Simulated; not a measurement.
# LaO6N3, r2SCAN: a self-consistent calculation at fixed positions

Program: an electronic-structure code (development build), plane waves with its own PAW datasets. The cell is a crystal's, with a point defect. It was generated, and needn't be a real material.

## Input

Lengths are in Å, energies in eV and positions fractional. Keys for the starting density, mixing and convergence are left out.

```yaml
crystal:
  lattice:
    - [5.094133, 2.853605, 1.290113]
    - [-5.308147, 3.173386, 1.404454]
    - [0.169932, -6.043202, 1.383698]
  atoms:
    - { symbol: La, position: [0.298687, 0.317927, 0.292847] }
    - { symbol: O, position: [0.584064, 0.151385, 0.163033] }
    - { symbol: "N", position: [0.17464, 0.579875, 0.175167] }
    - { symbol: O, position: [0.12872, 0.141291, 0.535728] }
    - { symbol: O, position: [0.630067, 0.882864, 0.880672] }
    - { symbol: O, position: [0.875587, 0.595153, 0.898618] }
    - { symbol: O, position: [0.853563, 0.862615, 0.600047] }
    - { symbol: "N", position: [0.413772, 0.907635, 0.875673] }
    - { symbol: "N", position: [0.890339, 0.430745, 0.892284] }
    - { symbol: O, position: [0.872392, 0.878528, 0.400839] }
kpoints:
  mp_grid: { grid: [5, 5, 5], shift: [0.0, 0.5, 0.0] }
magnetization:
  spin_polarized: false
scf:
  occupations: { method: fermi_dirac, width: 0.1372 }
  lower_state_search: "off"
hamiltonian:
  pseudopotentials: { kind: paw }
  xc: r2scan
basis:
  ecutwfc: 500
```

## Result

- Free energy: -10817.4439 eV per cell, -1081.7444 eV per atom (its zero depends on the PAW datasets)
- Energy extrapolated to zero smearing: -10817.3161 eV per cell
- Valence electrons: 62
- k-points at the start of the run: 63
- Spin: not polarised

Electrons near each atom are the smooth valence density's integral over a sphere (radii in Å: La 1.40, O 0.95, N 1.02). The spheres may overlap, only waves up to 11 Å⁻¹ are summed, and the values aren't ionic charges.

| Atom | Electrons |
|---|---|
| La 1 | 8.19 |
| O 2 | 6.25 |
| N 3 | 5.26 |
| O 4 | 6.26 |
| O 5 | 5.89 |
| O 6 | 6.48 |
| O 7 | 5.90 |
| N 8 | 6.15 |
| N 9 | 6.70 |
| O 10 | 6.47 |

Long-wave Fourier components of the smooth valence density, as its integral over the cell times exp(-iG·r), in electrons:

| h k l | d, Å | Re | Im |
|---|---|---|---|
| 0 1 -1 | 5.359 | 2.96 | -0.99 |
| 1 -1 0 | 5.193 | 5.39 | 1.45 |
| 1 0 -1 | 5.080 | 2.70 | 1.10 |
| 0 1 0 | 3.752 | 6.03 | 2.73 |
| 0 0 1 | 3.730 | 3.11 | -0.51 |
| 1 0 0 | 3.666 | 5.21 | 5.00 |
| 1 -2 1 | 3.085 | -11.3 | 5.65 |
| 1 -1 1 | 3.037 | -20.0 | -3.19 |
| 1 -1 -1 | 3.022 | -21.0 | 0.08 |
| 1 1 -1 | 3.015 | -20.7 | 0.62 |
| 1 1 -2 | 3.014 | -9.56 | 2.70 |
| 2 -1 -1 | 2.926 | -8.43 | -3.30 |
| 0 2 -2 | 2.679 | 14.8 | -4.94 |
| 0 2 -1 | 2.675 | 11.7 | -6.86 |

This state isn't known to be the ground state.
